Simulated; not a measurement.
# Ni2LuS2, PBE with spin-orbit coupling: a self-consistent calculation at fixed positions

Program: an electronic-structure code (development build), plane waves with its own PAW datasets. The cell is a known structure type with other elements put in, at an estimated volume. It was generated, and needn't be a real material.

## Input

Lengths are in Å, energies in eV and positions fractional. Keys for the starting density, mixing and convergence are left out.

```yaml
crystal:
  lattice:
    - [1.94639068, 3.37124769, 0.0]
    - [-1.94639068, 3.37124769, 0.0]
    - [0.0, 0.0, 6.44482577]
  atoms:
    - { symbol: Ni, position: [0.3333, 0.3334, 0.37649], spin: 2, spin_axis: [0.0, 0.0, 1.0] }
    - { symbol: Ni, position: [0.6667, 0.6666, 0.62351], spin: 2, spin_axis: [0.0, 0.0, 1.0] }
    - { symbol: Lu, position: [0.0, 0.0, 0.0] }
    - { symbol: S, position: [0.3333, 0.3334, 0.7463] }
    - { symbol: S, position: [0.6667, 0.6666, 0.2537] }
kpoints:
  mp_grid: { grid: [5, 5, 3], shift: [0.0, 0.0, 0.5] }
magnetization:
  noncollinear: true
  spin_orbit: true
scf:
  occupations: { method: methfessel_paxton, width: 0.0312 }
hamiltonian:
  pseudopotentials: { kind: paw_fr }
  xc: pbe
basis:
  ecutwfc: 420
```

## Result

- Free energy: -28238.0976 eV per cell, -5647.6195 eV per atom (its zero depends on the PAW datasets)
- Energy extrapolated to zero smearing: -28238.0977 eV per cell
- Valence electrons: 73
- k-points at the start of the run: 24
- Spin: spinor wavefunctions
- Total spin moment of the cell: about (0.0, 0.0, 0.9) μB

Electrons near each atom are the smooth valence density's integral over a sphere (radii in Å: Ni 1.38, Lu 1.40, S 1.32). The spheres may overlap, only waves up to 11 Å⁻¹ are summed, and the values aren't ionic charges. The spin moments are the program's own, under a smooth weight round each atom that overlaps its neighbours', so an atom can show some of a neighbour's spin and they needn't add up to the total.

| Atom | Electrons | Spin moment (x, y, z), μB |
|---|---|---|
| Ni 1 | 17.62 | 0.00, 0.00, 0.43 |
| Ni 2 | 17.62 | 0.00, 0.00, 0.43 |
| Lu 3 | 22.81 | 0.00, 0.00, -0.01 |
| S 4 | 5.53 | 0.00, 0.00, 0.05 |
| S 5 | 5.53 | 0.00, 0.00, 0.05 |

Long-wave Fourier components of the smooth valence density, as its integral over the cell times exp(-iG·r), in electrons:

| h k l | d, Å | Re | Im |
|---|---|---|---|
| 0 0 1 | 6.445 | -1.68 | 0.00 |
| 1 0 0 | 3.371 | 0.83 | 0.00 |
| 1 1 0 | 3.371 | 0.83 | 0.00 |
| 0 1 0 | 3.371 | 0.81 | 0.00 |
| 0 0 2 | 3.222 | 12.5 | 0.00 |
| 1 1 1 | 2.987 | 38.8 | 0.00 |
| 1 1 -1 | 2.987 | 14.8 | 0.00 |
| 1 0 1 | 2.987 | 14.8 | 0.00 |
| 1 0 -1 | 2.987 | 38.8 | 0.00 |
| 0 1 1 | 2.987 | 14.8 | 0.00 |
| 0 1 -1 | 2.987 | 38.8 | 0.00 |
| 1 0 2 | 2.329 | 36.1 | 0.00 |
| 1 0 -2 | 2.329 | -4.69 | 0.00 |
| 1 1 2 | 2.329 | -4.69 | 0.00 |

This state isn't known to be the ground state.
